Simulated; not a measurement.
# Co2C2O6, r2SCAN +U: a self-consistent calculation at fixed positions

Program: an electronic-structure code (development build), plane waves with its own PAW datasets. The cell is strained, with displaced atoms. It was generated, and needn't be a real material.

## Input

Lengths are in Å, energies in eV and positions fractional. Keys for the starting density, mixing and convergence are left out.

```yaml
crystal:
  lattice:
    - [4.713602, 0.003583, -0.001642]
    - [-2.353698, 4.086007, 0.002333]
    - [-0.003825, -2.723328, 5.055591]
  atoms:
    - { symbol: Co, position: [0.998653, 0.000983, 0.998982], spin: 3.0 }
    - { symbol: Co, position: [0.492045, 0.0031, 0.503338], spin: -3.0 }
    - { symbol: C, position: [0.243159, 0.493901, 0.751608], spin: 0.0 }
    - { symbol: C, position: [0.75041, 0.496808, 0.24383], spin: 0.0 }
    - { symbol: O, position: [0.961656, 0.218594, 0.746326], spin: 0.0 }
    - { symbol: O, position: [0.519133, 0.501986, 0.743556], spin: 0.0 }
    - { symbol: O, position: [0.243501, 0.767222, 0.751099], spin: 0.0 }
    - { symbol: O, position: [0.0235, 0.775845, 0.249212], spin: 0.0 }
    - { symbol: O, position: [0.463855, 0.488966, 0.251592], spin: 0.0 }
    - { symbol: O, position: [0.742988, 0.219387, 0.253348], spin: 0.0 }
kpoints:
  mp_grid: { grid: [5, 5, 4], shift: [0.0, 0.0, 0.5] }
magnetization:
  spin_polarized: true
scf:
  occupations: { method: fermi_dirac }
hamiltonian:
  pseudopotentials: { kind: paw }
  xc: r2scan
  hubbard:
    projectors: all-electron-ortho-atomic
    sites: [{ species: Co, l: d, u_eff: 1.28 }]
basis:
  ecutwfc: 500
```

## Result

- Free energy: -14175.5609 eV per cell, -1417.5561 eV per atom (its zero depends on the PAW datasets)
- Energy extrapolated to zero smearing: -14175.5609 eV per cell
- Valence electrons: 78
- k-points at the start of the run: 50
- Spin: collinear
- Total spin moment of the cell: about 0.0 μB

Electrons near each atom are the smooth valence density's integral over a sphere (radii in Å: Co 1.39, C 1.06, O 0.95). The spheres may overlap, only waves up to 11 Å⁻¹ are summed, and the values aren't ionic charges. The spin moments are the program's own, from other spheres that don't overlap.

| Atom | Electrons | Spin moment, μB |
|---|---|---|
| Co 1 | 16.22 | 2.62 |
| Co 2 | 16.22 | -2.63 |
| C 3 | 5.87 | 0.00 |
| C 4 | 5.62 | 0.00 |
| O 5 | 5.98 | 0.00 |
| O 6 | 6.01 | 0.00 |
| O 7 | 6.00 | 0.00 |
| O 8 | 5.99 | 0.00 |
| O 9 | 5.93 | 0.00 |
| O 10 | 5.96 | 0.00 |

Long-wave Fourier components of the smooth valence density, as the integral over the cell of the density times exp(-iG·r), in electrons:

| h k l | d, Å | Re | Im |
|---|---|---|---|
| 0 0 1 | 5.057 | -0.31 | 0.41 |
| 0 1 -1 | 3.946 | 0.54 | 0.34 |
| 1 0 0 | 3.945 | 0.07 | -0.65 |
| 1 -1 0 | 3.942 | -0.17 | -0.50 |
| 0 1 0 | 3.600 | 15.5 | -0.67 |
| 1 0 -1 | 3.598 | 16.0 | 0.51 |
| 1 -1 1 | 3.592 | 14.9 | 0.49 |
| 1 0 1 | 2.779 | 33.0 | 0.69 |
| 1 -1 -1 | 2.779 | 33.4 | 1.20 |
| 0 1 -2 | 2.779 | 33.2 | -0.06 |
| 0 0 2 | 2.528 | -4.15 | -0.67 |
| 0 1 1 | 2.437 | -0.21 | 0.46 |
| 1 0 -2 | 2.436 | -0.12 | -1.02 |
| 1 -1 2 | 2.434 | 0.09 | -0.63 |

This state isn't known to be the ground state.
